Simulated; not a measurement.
# KCdO6N3, PBE with spin-orbit coupling: a self-consistent calculation at fixed positions

Program: an electronic-structure code (development build), plane waves with its own PAW datasets. The cell matches entry 1531098 of the Crystallography Open Database, at 0.986 times its volume per atom.

## Input

Lengths are in Å, energies in eV and positions fractional. Keys for the starting density, mixing and convergence are left out.

```yaml
crystal:
  lattice:
    - [3.776386, 2.180298, 3.028424]
    - [-3.776386, 2.180298, 3.028424]
    - [0.0, -4.360597, 3.028424]
  atoms:
    - { symbol: K, position: [0.6396, 0.6395, 0.6396] }
    - { symbol: Cd, position: [0.1096, 0.1095, 0.1096] }
    - { symbol: O, position: [0.9275, 0.1641, 0.6814] }
    - { symbol: O, position: [0.6814, 0.9275, 0.1641] }
    - { symbol: O, position: [0.1641, 0.6814, 0.9275] }
    - { symbol: "N", position: [0.1245, 0.1745, 0.5631] }
    - { symbol: "N", position: [0.5631, 0.1245, 0.1745] }
    - { symbol: "N", position: [0.1745, 0.5631, 0.1245] }
    - { symbol: O, position: [0.3232, 0.1657, 0.6846] }
    - { symbol: O, position: [0.6846, 0.3232, 0.1657] }
    - { symbol: O, position: [0.1657, 0.6846, 0.3232] }
kpoints:
  mp_grid: { grid: [4, 4, 4], shift: [0.0, 0.0, 0.0] }
magnetization:
  noncollinear: true
  spin_orbit: true
scf:
  occupations: { method: fermi_dirac, width: 0.0151 }
hamiltonian:
  pseudopotentials: { kind: paw_fr }
  xc: pbe
basis:
  ecutwfc: 420
```

## Result

- Free energy: -14343.6596 eV per cell, -1303.9691 eV per atom (its zero depends on the PAW datasets)
- Energy extrapolated to zero smearing: -14343.6596 eV per cell
- Valence electrons: 80
- k-points at the start of the run: 36
- Spin: spinor wavefunctions, with every site's spin moment under 0.01 μB

Electrons near each atom are the smooth valence density's integral over a sphere (radii in Å: K 1.40, Cd 1.40, O 0.95, N 1.02). The spheres may overlap, only waves up to 11 Å⁻¹ are summed, and the values aren't ionic charges.

| Atom | Electrons |
|---|---|
| K 1 | 7.79 |
| Cd 2 | 18.60 |
| O 3 | 6.01 |
| O 4 | 6.01 |
| O 5 | 6.01 |
| N 6 | 6.20 |
| N 7 | 6.20 |
| N 8 | 6.20 |
| O 9 | 5.99 |
| O 10 | 5.99 |
| O 11 | 5.99 |

Long-wave Fourier components of the smooth valence density, as its integral over the cell times exp(-iG·r), in electrons:

| h k l | d, Å | Re | Im |
|---|---|---|---|
| 0 0 1 | 5.308 | 13.3 | -12.6 |
| 0 1 0 | 5.308 | 13.3 | -12.6 |
| 1 0 0 | 5.308 | 13.3 | -12.6 |
| 0 1 -1 | 3.776 | 8.96 | 2.95 |
| 1 0 -1 | 3.776 | 8.96 | -2.94 |
| 1 -1 0 | 3.776 | 8.96 | 2.92 |
| 1 1 0 | 3.731 | 4.95 | -9.46 |
| 0 1 1 | 3.731 | 4.95 | -9.46 |
| 1 0 1 | 3.731 | 4.94 | -9.46 |
| 1 1 -1 | 3.077 | -2.91 | 7.40 |
| 1 -1 1 | 3.077 | -2.92 | 7.40 |
| 1 -1 -1 | 3.077 | -2.91 | -7.40 |
| 1 1 1 | 3.028 | 11.7 | -0.86 |
| 0 0 2 | 2.654 | -7.24 | -30.0 |

This state isn't known to be the ground state.
